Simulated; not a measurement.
# Br4Be2, ωPBEh: a self-consistent calculation at fixed positions

Program: an electronic-structure code (development build), plane waves with its own PAW datasets. The cell matches entry 1526850 of the Crystallography Open Database, at 0.979 times its volume per atom.

## Input

Lengths are in Å, energies in eV and positions fractional. Keys for the starting density, mixing and convergence are left out.

```yaml
crystal:
  lattice:
    - [0.0, 0.0, 5.504305]
    - [5.530124, 0.0, 0.0]
    - [2.765062, 5.166182, -2.752153]
  atoms:
    - { symbol: Br, position: [0.11501, 0.09919, 0.23002] }
    - { symbol: Br, position: [0.88499, 0.90081, 0.76998] }
    - { symbol: Br, position: [0.38499, 0.32921, 0.76998] }
    - { symbol: Br, position: [0.61501, 0.67079, 0.23002] }
    - { symbol: Be, position: [0.25, 0.0, 0.0] }
    - { symbol: Be, position: [0.75, 0.0, 0.0] }
kpoints:
  mp_grid: { grid: [2, 2, 2], shift: [0, 0, 0] }
magnetization:
  spin_polarized: false
scf:
  occupations: { method: fermi_dirac }
hamiltonian:
  pseudopotentials: { kind: paw }
  xc: wpbeh
basis:
  ecutwfc: 420
```

## Result

The hybrid ran on the mesh above. Its free energy and density were then corrected to a 4×4×4 mesh, by adding the change that a PBE run showed between the two meshes.

- Free energy: -11330.7183 eV per cell, -1888.4530 eV per atom (its zero depends on the PAW datasets)
- Valence electrons: 32
- k-points at the start of the run: 5
- Spin: not polarised

Electrons near each atom are the smooth valence density's integral over a sphere (radii in Å: Br 1.40, Be 1.31). The spheres may overlap, only waves up to 11 Å⁻¹ are summed, and the values aren't ionic charges.

| Atom | Electrons |
|---|---|
| Br 1 | 6.20 |
| Br 2 | 6.20 |
| Br 3 | 6.20 |
| Br 4 | 6.20 |
| Be 5 | 2.28 |
| Be 6 | 2.28 |

Long-wave Fourier components of the smooth valence density, as its integral over the cell times exp(-iG·r), in electrons:

| h k l | d, Å | Re | Im |
|---|---|---|---|
| 0 0 1 | 5.166 | 5.07 | 0.00 |
| 0 1 0 | 4.876 | 5.61 | 0.00 |
| 0 1 1 | 4.876 | 5.61 | 0.00 |
| 1 1 1 | 3.113 | -11.8 | 0.00 |
| 1 1 -1 | 3.113 | 11.8 | 0.00 |
| 1 -1 0 | 3.113 | 11.8 | 0.00 |
| 1 -1 -2 | 3.113 | -11.8 | 0.00 |
| 0 1 2 | 2.924 | -0.61 | 0.00 |
| 0 1 -1 | 2.924 | -0.61 | 0.00 |
| 0 2 1 | 2.765 | -7.70 | 0.00 |
| 2 0 -1 | 2.752 | 8.98 | 0.00 |
| 0 0 2 | 2.583 | -7.16 | 0.00 |
| 0 2 0 | 2.438 | -0.43 | 0.00 |
| 0 2 2 | 2.438 | -0.43 | 0.00 |

This state isn't known to be the ground state.
